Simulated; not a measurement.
# Th2Cl8, PBE: a self-consistent calculation at fixed positions

Program: an electronic-structure code (development build), plane waves with its own PAW datasets. The cell matches entry 4031205 of the Crystallography Open Database, at 1.032 times its volume per atom.

## Input

Lengths are in Å, energies in eV and positions fractional. Keys for the starting density, mixing and convergence are left out.

```yaml
crystal:
  lattice:
    - [-4.289793, 4.289793, 3.780535]
    - [4.289793, -4.289793, 3.780535]
    - [4.289793, 4.289793, -3.780535]
  atoms:
    - { symbol: Th, position: [0.125, 0.875, 0.25] }
    - { symbol: Th, position: [0.875, 0.125, 0.75] }
    - { symbol: Cl, position: [0.356, 0.795, 0.561] }
    - { symbol: Cl, position: [0.795, 0.734, 0.439] }
    - { symbol: Cl, position: [0.734, 0.795, 0.939] }
    - { symbol: Cl, position: [0.795, 0.356, 0.061] }
    - { symbol: Cl, position: [0.644, 0.205, 0.439] }
    - { symbol: Cl, position: [0.205, 0.644, 0.939] }
    - { symbol: Cl, position: [0.266, 0.205, 0.061] }
    - { symbol: Cl, position: [0.205, 0.266, 0.561] }
kpoints:
  mp_grid: { grid: [3, 3, 3], shift: [0.0, 0.0, 0.0] }
magnetization:
  spin_polarized: false
scf:
  occupations: { method: fermi_dirac }
  lower_state_search: "off"
hamiltonian:
  pseudopotentials: { kind: paw }
  xc: pbe
basis:
  ecutwfc: 420
```

## Result

- Free energy: -35124.9588 eV per cell, -3512.4959 eV per atom (its zero depends on the PAW datasets)
- Energy extrapolated to zero smearing: -35124.9588 eV per cell
- Valence electrons: 80
- k-points at the start of the run: 6
- Spin: not polarised

Electrons near each atom are the smooth valence density's integral over a sphere (radii in Å: Th 1.40, Cl 1.28). The spheres may overlap, only waves up to 11 Å⁻¹ are summed, and the values aren't ionic charges.

| Atom | Electrons |
|---|---|
| Th 1 | 8.41 |
| Th 2 | 8.41 |
| Cl 3 | 6.24 |
| Cl 4 | 6.24 |
| Cl 5 | 6.24 |
| Cl 6 | 6.24 |
| Cl 7 | 6.24 |
| Cl 8 | 6.24 |
| Cl 9 | 6.24 |
| Cl 10 | 6.24 |

Long-wave Fourier components of the smooth valence density, as its integral over the cell times exp(-iG·r), in electrons:

| h k l | d, Å | Re | Im |
|---|---|---|---|
| 0 1 0 | 5.673 | 9.71 | 0.00 |
| 0 1 -1 | 5.673 | -9.71 | 0.00 |
| 1 0 0 | 5.673 | 9.71 | 0.00 |
| 1 0 -1 | 5.673 | 9.71 | 0.00 |
| 1 -1 1 | 4.290 | -18.2 | 0.00 |
| 1 -1 -1 | 4.290 | 18.2 | 0.00 |
| 2 -1 -1 | 3.422 | -2.53 | 0.00 |
| 0 1 1 | 3.422 | -2.53 | 0.00 |
| 0 1 -2 | 3.422 | 2.53 | 0.00 |
| 1 0 1 | 3.422 | 2.53 | 0.00 |
| 1 0 -2 | 3.422 | 2.53 | 0.00 |
| 1 -2 0 | 3.422 | 2.53 | 0.00 |
| 1 -2 1 | 3.422 | 2.53 | 0.00 |
| 2 -1 0 | 3.422 | 2.53 | 0.00 |

This state isn't known to be the ground state.
